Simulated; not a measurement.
# TePd4Sb2, PBE: a self-consistent calculation at fixed positions

Program: an electronic-structure code (development build), plane waves with its own PAW datasets. The cell is a known structure type with other elements put in, at an estimated volume. It was generated, and needn't be a real material.

## Input

Lengths are in Å, energies in eV and positions fractional. Keys for the starting density, mixing and convergence are left out.

```yaml
crystal:
  lattice:
    - [4.57567, 0.0, 0.0]
    - [-2.287835, 3.962649, 0.0]
    - [0.0, -2.641763, 8.053079]
  atoms:
    - { symbol: Te, position: [0.0, 0.0, 0.0] }
    - { symbol: Pd, position: [0.14193, 0.28386, 0.42579] }
    - { symbol: Pd, position: [0.85807, 0.71614, 0.57421] }
    - { symbol: Pd, position: [0.43502, 0.87004, 0.30506] }
    - { symbol: Pd, position: [0.56498, 0.12996, 0.69494] }
    - { symbol: Sb, position: [0.25457, 0.50914, 0.76371] }
    - { symbol: Sb, position: [0.74543, 0.49086, 0.23629] }
kpoints:
  mp_grid: { grid: [5, 5, 3], shift: [0.0, 0.0, 0.0] }
magnetization:
  spin_polarized: false
scf:
  occupations: { method: fermi_dirac }
  lower_state_search: "off"
hamiltonian:
  pseudopotentials: { kind: paw }
  xc: pbe
basis:
  ecutwfc: 420
```

## Result

- Free energy: -47841.5304 eV per cell, -6834.5043 eV per atom (its zero depends on the PAW datasets)
- Energy extrapolated to zero smearing: -47841.4717 eV per cell
- Valence electrons: 118
- k-points at the start of the run: 24
- Spin: not polarised

Electrons near each atom are the smooth valence density's integral over a sphere (radii in Å: Te 1.40, Pd 1.40, Sb 1.40). The spheres may overlap, only waves up to 11 Å⁻¹ are summed, and the values aren't ionic charges.

| Atom | Electrons |
|---|---|
| Te 1 | 13.95 |
| Pd 2 | 17.24 |
| Pd 3 | 17.24 |
| Pd 4 | 17.29 |
| Pd 5 | 17.29 |
| Sb 6 | 13.08 |
| Sb 7 | 13.08 |

Long-wave Fourier components of the smooth valence density, as its integral over the cell times exp(-iG·r), in electrons:

| h k l | d, Å | Re | Im |
|---|---|---|---|
| 0 0 1 | 8.053 | -24.6 | 0.00 |
| 0 0 2 | 4.027 | -14.6 | 0.00 |
| 1 0 0 | 3.910 | 2.70 | 0.00 |
| 1 -1 0 | 3.910 | 2.70 | 0.00 |
| 0 1 -1 | 3.910 | 2.70 | 0.00 |
| 1 0 -1 | 3.765 | 3.17 | 0.00 |
| 1 -1 1 | 3.765 | 3.17 | 0.00 |
| 0 1 0 | 3.765 | 3.17 | 0.00 |
| 0 1 -2 | 3.313 | 4.69 | 0.00 |
| 1 0 1 | 3.313 | 4.69 | 0.00 |
| 1 -1 -1 | 3.313 | 4.69 | 0.00 |
| 0 1 1 | 3.064 | 11.8 | 0.00 |
| 1 0 -2 | 3.064 | 11.8 | 0.00 |
| 1 -1 2 | 3.064 | 11.8 | 0.00 |

This state isn't known to be the ground state.
